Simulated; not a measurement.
# Ba2Ti2O6, r2SCAN: a self-consistent calculation at fixed positions

Program: an electronic-structure code (development build), plane waves with its own PAW datasets. The cell matches entry 9014743 of the Crystallography Open Database, at 0.989 times its volume per atom.

## Input

Lengths are in Å, energies in eV and positions fractional. Keys for the starting density, mixing and convergence are left out.

```yaml
crystal:
  lattice:
    - [4.0001949, 0.01117904, 3.98895608]
    - [0.01120893, 3.98896604, 0.0]
    - [3.97777703, -0.01117904, -3.98895608]
  atoms:
    - { symbol: Ba, position: [0.0, 0.0, 0.0] }
    - { symbol: Ba, position: [0.5, 0.0, 0.5] }
    - { symbol: Ti, position: [0.4872, 0.4872, 0.0] }
    - { symbol: Ti, position: [0.9872, 0.4872, 0.5] }
    - { symbol: O, position: [0.2651, 0.5109, 0.2458] }
    - { symbol: O, position: [0.7651, 0.5109, 0.7458] }
    - { symbol: O, position: [0.2651, 0.5109, 0.7542] }
    - { symbol: O, position: [0.7651, 0.5109, 0.2542] }
    - { symbol: O, position: [0.0109, 0.0193, 0.5] }
    - { symbol: O, position: [0.5109, 0.0193, 0.0] }
kpoints:
  mp_grid: { grid: [3, 5, 3], shift: [0.5, 0.0, 0.5] }
magnetization:
  spin_polarized: true
scf:
  occupations: { method: fermi_dirac, width: 0.0428 }
hamiltonian:
  pseudopotentials: { kind: paw }
  xc: r2scan
basis:
  ecutwfc: 500
```

## Result

- Free energy: -20367.6423 eV per cell, -2036.7642 eV per atom (its zero depends on the PAW datasets)
- Energy extrapolated to zero smearing: -20367.6423 eV per cell
- Valence electrons: 80
- k-points at the start of the run: 16
- Spin: collinear, with every site's spin moment under 0.01 μB

Electrons near each atom are the smooth valence density's integral over a sphere (radii in Å: Ba 1.40, Ti 1.40, O 0.95). The spheres may overlap, only waves up to 11 Å⁻¹ are summed, and the values aren't ionic charges.

| Atom | Electrons |
|---|---|
| Ba 1 | 7.44 |
| Ba 2 | 7.44 |
| Ti 3 | 11.95 |
| Ti 4 | 11.95 |
| O 5 | 5.76 |
| O 6 | 5.76 |
| O 7 | 5.76 |
| O 8 | 5.76 |
| O 9 | 5.76 |
| O 10 | 5.76 |

Long-wave Fourier components of the smooth valence density, as its integral over the cell times exp(-iG·r), in electrons:

| h k l | d, Å | Re | Im |
|---|---|---|---|
| 1 0 -1 | 3.989 | -17.0 | -1.26 |
| 1 0 1 | 3.989 | -17.0 | -1.26 |
| 0 1 0 | 3.989 | -17.0 | -1.26 |
| 2 0 0 | 2.825 | 11.0 | 4.38 |
| 1 1 1 | 2.825 | 11.0 | 4.38 |
| 1 1 -1 | 2.825 | 11.0 | 4.38 |
| 0 0 2 | 2.817 | 10.9 | 0.00 |
| 1 -1 1 | 2.817 | 10.9 | 0.00 |
| 1 -1 -1 | 2.817 | 10.9 | 0.00 |
| 2 1 0 | 2.309 | 13.8 | -8.43 |
| 0 1 2 | 2.301 | 14.0 | -2.82 |
| 0 1 -2 | 2.301 | 14.0 | -2.82 |
| 2 -1 0 | 2.301 | 14.0 | -2.82 |
| 2 0 -2 | 1.994 | 29.2 | -1.67 |

This state isn't known to be the ground state.
